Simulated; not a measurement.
# Co3Ta, PBE: a self-consistent calculation at fixed positions

Program: an electronic-structure code (development build), plane waves with its own PAW datasets. The cell is strained, with displaced atoms. It was generated, and needn't be a real material.

## Input

Lengths are in Å, energies in eV and positions fractional. Keys for the starting density, mixing and convergence are left out.

```yaml
crystal:
  lattice:
    - [3.610269, -0.095833, 0.00562]
    - [-0.095833, 3.466851, 0.024624]
    - [0.00562, 0.024624, 3.570154]
  atoms:
    - { symbol: Co, position: [0.002376, 0.492222, 0.510648] }
    - { symbol: Co, position: [0.5261, 0.007638, 0.507239] }
    - { symbol: Co, position: [0.506005, 0.49627, 0.029614] }
    - { symbol: Ta, position: [0.001356, 0.022813, 0.986764] }
kpoints:
  mp_grid: { grid: [5, 5, 5], shift: [0.5, 0.5, 0.5] }
magnetization:
  spin_polarized: false
scf:
  occupations: { method: fermi_dirac }
  lower_state_search: "off"
hamiltonian:
  pseudopotentials: { kind: paw }
  xc: pbe
basis:
  ecutwfc: 420
```

## Result

- Free energy: -25311.1561 eV per cell, -6327.7890 eV per atom (its zero depends on the PAW datasets)
- Energy extrapolated to zero smearing: -25311.0877 eV per cell
- Valence electrons: 64
- k-points at the start of the run: 63
- Spin: not polarised

Electrons near each atom are the smooth valence density's integral over a sphere (radii in Å: Co 1.39, Ta 1.40). The spheres may overlap, only waves up to 11 Å⁻¹ are summed, and the values aren't ionic charges.

| Atom | Electrons |
|---|---|
| Co 1 | 17.50 |
| Co 2 | 17.44 |
| Co 3 | 17.46 |
| Ta 4 | 11.87 |

Long-wave Fourier components of the smooth valence density, as its integral over the cell times exp(-iG·r), in electrons:

| h k l | d, Å | Re | Im |
|---|---|---|---|
| 1 0 0 | 3.606 | -5.57 | 2.50 |
| 0 0 1 | 3.570 | -6.00 | -0.32 |
| 0 1 0 | 3.463 | -5.91 | -2.75 |
| 1 -1 0 | 2.568 | -6.16 | 2.12 |
| 1 0 1 | 2.542 | -6.14 | 1.50 |
| 1 0 -1 | 2.532 | -6.16 | -4.14 |
| 0 1 1 | 2.503 | -6.01 | 2.38 |
| 0 1 -1 | 2.468 | -6.16 | -2.15 |
| 1 1 0 | 2.433 | -6.01 | 1.06 |
| 1 -1 -1 | 2.093 | 33.4 | 0.75 |
| 1 -1 1 | 2.077 | 32.6 | -4.49 |
| 1 1 1 | 2.022 | 31.8 | -4.91 |
| 1 1 -1 | 1.999 | 31.5 | 0.22 |
| 2 0 0 | 1.803 | 28.2 | -3.75 |

This state isn't known to be the ground state.
